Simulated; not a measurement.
# Pd3S8P2, a composed functional: a self-consistent calculation at fixed positions

Program: an electronic-structure code (development build), plane waves with its own PAW datasets. The cell is strained, with displaced atoms. It was generated, and needn't be a real material.

## Input

Lengths are in Å, energies in eV and positions fractional. Keys for the starting density, mixing and convergence are left out.

```yaml
crystal:
  lattice:
    - [6.815799, 0.006417, -0.021456]
    - [-3.402342, 5.876785, 0.018498]
    - [-0.022721, 0.009501, 7.190241]
  atoms:
    - { symbol: Pd, position: [0.505731, 0.029519, 0.028151] }
    - { symbol: Pd, position: [0.009771, 0.574043, 0.005518] }
    - { symbol: Pd, position: [0.488059, 0.498549, 0.963952] }
    - { symbol: S, position: [0.209329, 0.845479, 0.153758] }
    - { symbol: S, position: [0.150713, 0.36781, 0.12655] }
    - { symbol: S, position: [0.591325, 0.789414, 0.179224] }
    - { symbol: S, position: [0.879693, 0.167807, 0.818557] }
    - { symbol: S, position: [0.31915, 0.152474, 0.817139] }
    - { symbol: S, position: [0.809334, 0.658315, 0.87041] }
    - { symbol: P, position: [0.335621, 0.665572, 0.31567] }
    - { symbol: P, position: [0.652973, 0.298679, 0.704555] }
    - { symbol: S, position: [0.371477, 0.685967, 0.53794] }
    - { symbol: S, position: [0.674773, 0.359906, 0.423447] }
kpoints:
  mp_grid: { grid: [3, 3, 3], shift: [0.0, 0.0, 0.5] }
magnetization:
  spin_polarized: false
scf:
  occupations: { method: fermi_dirac }
  lower_state_search: "off"
hamiltonian:
  pseudopotentials: { kind: paw }
  xc:
    exchange: { pbe: { weight: 1.0, kappa: 1.015, mu: 0.2157 } }
    correlation: pbesol
basis:
  ecutwfc: 420
```

## Result

- Free energy: -29699.4077 eV per cell, -2284.5698 eV per atom (its zero depends on the PAW datasets)
- Energy extrapolated to zero smearing: -29699.3904 eV per cell
- Valence electrons: 112
- k-points at the start of the run: 14
- Spin: not polarised

Electrons near each atom are the smooth valence density's integral over a sphere (radii in Å: Pd 1.40, S 1.32, P 1.39). The spheres may overlap, only waves up to 11 Å⁻¹ are summed, and the values aren't ionic charges.

| Atom | Electrons |
|---|---|
| Pd 1 | 17.82 |
| Pd 2 | 18.28 |
| Pd 3 | 17.93 |
| S 4 | 6.44 |
| S 5 | 5.58 |
| S 6 | 5.99 |
| S 7 | 5.20 |
| S 8 | 5.50 |
| S 9 | 6.21 |
| P 10 | 6.81 |
| P 11 | 4.93 |
| S 12 | 5.97 |
| S 13 | 5.31 |

Long-wave Fourier components of the smooth valence density, as its integral over the cell times exp(-iG·r), in electrons:

| h k l | d, Å | Re | Im |
|---|---|---|---|
| 0 0 1 | 7.190 | 52.8 | -0.29 |
| 1 0 0 | 5.902 | -22.2 | -3.39 |
| 1 -1 0 | 5.892 | -18.9 | -4.97 |
| 0 1 0 | 5.880 | -19.3 | 5.42 |
| 1 -1 -1 | 4.573 | -14.9 | -16.5 |
| 1 0 -1 | 4.571 | 1.72 | -4.52 |
| 0 1 1 | 4.558 | 2.37 | 1.26 |
| 1 0 1 | 4.553 | -13.9 | -1.28 |
| 0 1 -1 | 4.546 | -18.9 | 6.21 |
| 1 -1 1 | 4.542 | -0.36 | 2.44 |
| 0 0 2 | 3.595 | 30.8 | 1.37 |
| 2 -1 0 | 3.408 | -6.67 | -2.67 |
| 1 1 0 | 3.401 | -6.07 | 4.15 |
| 1 -2 0 | 3.395 | -11.9 | 3.92 |

This state isn't known to be the ground state.
